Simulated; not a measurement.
# Se8Zr4Cu2Rb2, PBE: a self-consistent calculation at fixed positions

Program: an electronic-structure code (development build), plane waves with its own PAW datasets. The cell is a known structure type with other elements put in, then strained and with its atoms displaced. It was generated, and needn't be a real material.

## Input

Lengths are in Å, energies in eV and positions fractional. Keys for the starting density, mixing and convergence are left out.

```yaml
crystal:
  lattice:
    - [3.796467, 0.030146, 0.010936]
    - [1.847269, -6.412249, 0.073919]
    - [-0.038058, 0.140912, -13.875033]
  atoms:
    - { symbol: Se, position: [0.433448, 0.132433, 0.748564] }
    - { symbol: Se, position: [0.569038, 0.873071, 0.250322] }
    - { symbol: Se, position: [0.003725, 0.997429, 0.999501] }
    - { symbol: Se, position: [0.98019, 0.000583, 0.501422] }
    - { symbol: Se, position: [0.731528, 0.535361, 0.888718] }
    - { symbol: Se, position: [0.250119, 0.475292, 0.386212] }
    - { symbol: Se, position: [0.264522, 0.458414, 0.112871] }
    - { symbol: Se, position: [0.730102, 0.540352, 0.60968] }
    - { symbol: Zr, position: [0.633452, 0.734226, 0.062871] }
    - { symbol: Zr, position: [0.350751, 0.265645, 0.566252] }
    - { symbol: Zr, position: [0.364224, 0.270244, 0.934637] }
    - { symbol: Zr, position: [0.643332, 0.734202, 0.434661] }
    - { symbol: Cu, position: [0.829429, 0.319274, 0.751497] }
    - { symbol: Cu, position: [0.163514, 0.672409, 0.25281] }
    - { symbol: Rb, position: [0.118993, 0.775655, 0.750118] }
    - { symbol: Rb, position: [0.891649, 0.227597, 0.247105] }
kpoints:
  mp_grid: { grid: [5, 3, 2], shift: [0.5, 0.5, 0.5] }
magnetization:
  spin_polarized: false
scf:
  occupations: { method: fermi_dirac }
  lower_state_search: "off"
hamiltonian:
  pseudopotentials: { kind: paw }
  xc: pbe
basis:
  ecutwfc: 420
```

## Result

- Free energy: -80287.7826 eV per cell, -5017.9864 eV per atom (its zero depends on the PAW datasets)
- Energy extrapolated to zero smearing: -80287.6516 eV per cell
- Valence electrons: 232
- k-points at the start of the run: 15
- Spin: not polarised

Electrons near each atom are the smooth valence density's integral over a sphere (radii in Å: Se 1.40, Zr 1.40, Cu 1.40, Rb 1.40). The spheres may overlap, only waves up to 11 Å⁻¹ are summed, and the values aren't ionic charges.

| Atom | Electrons |
|---|---|
| Se 1 | 15.46 |
| Se 2 | 15.38 |
| Se 3 | 15.20 |
| Se 4 | 15.23 |
| Se 5 | 15.38 |
| Se 6 | 15.40 |
| Se 7 | 15.33 |
| Se 8 | 15.32 |
| Zr 9 | 10.04 |
| Zr 10 | 10.07 |
| Zr 11 | 10.07 |
| Zr 12 | 10.12 |
| Cu 13 | 19.05 |
| Cu 14 | 19.06 |
| Rb 15 | 7.58 |
| Rb 16 | 7.58 |

Long-wave Fourier components of the smooth valence density, as its integral over the cell times exp(-iG·r), in electrons:

| h k l | d, Å | Re | Im |
|---|---|---|---|
| 0 0 1 | 13.873 | -0.11 | -0.01 |
| 0 0 2 | 6.936 | -13.3 | 0.54 |
| 0 1 0 | 6.426 | -25.5 | 0.28 |
| 0 1 -1 | 5.878 | -45.3 | -2.75 |
| 0 1 1 | 5.785 | 45.0 | -0.49 |
| 0 1 -2 | 4.764 | 12.4 | 2.91 |
| 0 1 2 | 4.665 | 8.48 | 0.15 |
| 0 0 3 | 4.624 | 0.88 | 1.42 |
| 0 1 -3 | 3.791 | 17.7 | 3.30 |
| 0 1 3 | 3.717 | -18.0 | 1.60 |
| 1 0 0 | 3.656 | 3.30 | 1.15 |
| 1 1 0 | 3.625 | 0.19 | 2.16 |
| 1 0 1 | 3.536 | -34.1 | -3.18 |
| 1 0 -1 | 3.535 | 31.5 | 0.54 |

This state isn't known to be the ground state.
